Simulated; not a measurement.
# Ni2O4H2, r2SCAN: a self-consistent calculation at fixed positions

Program: an electronic-structure code (development build), plane waves with its own PAW datasets. The cell is a known structure type with other elements put in, at an estimated volume. It was generated, and needn't be a real material.

## Input

Lengths are in Å, energies in eV and positions fractional. Keys for the starting density, mixing and convergence are left out.

```yaml
crystal:
  lattice:
    - [2.81623758, 0.0, 0.0]
    - [1.40811879, -5.99282851, 0.0]
    - [0.0, 0.0, -3.63192831]
  atoms:
    - { symbol: Ni, position: [0.6834, 0.6332, 0.75], spin: 2.0 }
    - { symbol: Ni, position: [0.3166, 0.3668, 0.25], spin: 2.0 }
    - { symbol: O, position: [0.2901, 0.4198, 0.7687] }
    - { symbol: O, position: [0.7099, 0.5802, 0.2687] }
    - { symbol: O, position: [0.0818, 0.8364, 0.7656] }
    - { symbol: O, position: [0.9182, 0.1636, 0.2656] }
    - { symbol: H, position: [0.0202, 0.9596, 0.6196] }
    - { symbol: H, position: [0.9798, 0.0404, 0.1196] }
kpoints:
  mp_grid: { grid: [7, 3, 5], shift: [0.0, 0.5, 0.0] }
magnetization:
  spin_polarized: true
scf:
  occupations: { method: fermi_dirac }
hamiltonian:
  pseudopotentials: { kind: paw }
  xc: r2scan
basis:
  ecutwfc: 500
```

## Result

- Free energy: -13993.8189 eV per cell, -1749.2274 eV per atom (its zero depends on the PAW datasets)
- Energy extrapolated to zero smearing: -13993.7814 eV per cell
- Valence electrons: 62
- k-points at the start of the run: 33
- Spin: collinear
- Total spin moment of the cell: about 2.0 μB

Electrons near each atom are the smooth valence density's integral over a sphere (radii in Å: Ni 1.38, O 0.95, H 0.66). The spheres may overlap, only waves up to 11 Å⁻¹ are summed, and the values aren't ionic charges. The spin moments are the program's own, from other spheres that don't overlap.

| Atom | Electrons | Spin moment, μB |
|---|---|---|
| Ni 1 | 19.21 | 0.89 |
| Ni 2 | 19.21 | 0.89 |
| O 3 | 5.83 | 0.01 |
| O 4 | 5.83 | 0.01 |
| O 5 | 6.01 | 0.02 |
| O 6 | 6.01 | 0.02 |
| H 7 | 1.23 | 0.00 |
| H 8 | 1.23 | 0.00 |

Long-wave Fourier components of the smooth valence density, as its integral over the cell times exp(-iG·r), in electrons:

| h k l | d, Å | Re | Im |
|---|---|---|---|
| 0 1 0 | 5.993 | -24.4 | 0.00 |
| 0 1 1 | 3.106 | -23.9 | 0.05 |
| 0 1 -1 | 3.106 | 23.9 | 0.05 |
| 0 2 0 | 2.996 | -1.36 | 0.00 |
| 1 0 0 | 2.742 | -4.16 | 0.00 |
| 1 1 0 | 2.742 | -4.16 | 0.00 |
| 0 2 1 | 2.311 | 10.4 | 1.12 |
| 0 2 -1 | 2.311 | -10.4 | 1.12 |
| 1 2 0 | 2.302 | 27.9 | 0.00 |
| 1 -1 0 | 2.302 | 27.9 | 0.00 |
| 1 0 1 | 2.188 | -10.5 | -1.03 |
| 1 0 -1 | 2.188 | 10.5 | -1.03 |
| 1 1 1 | 2.188 | 10.5 | 1.03 |
| 1 1 -1 | 2.188 | -10.5 | 1.03 |

This state isn't known to be the ground state.
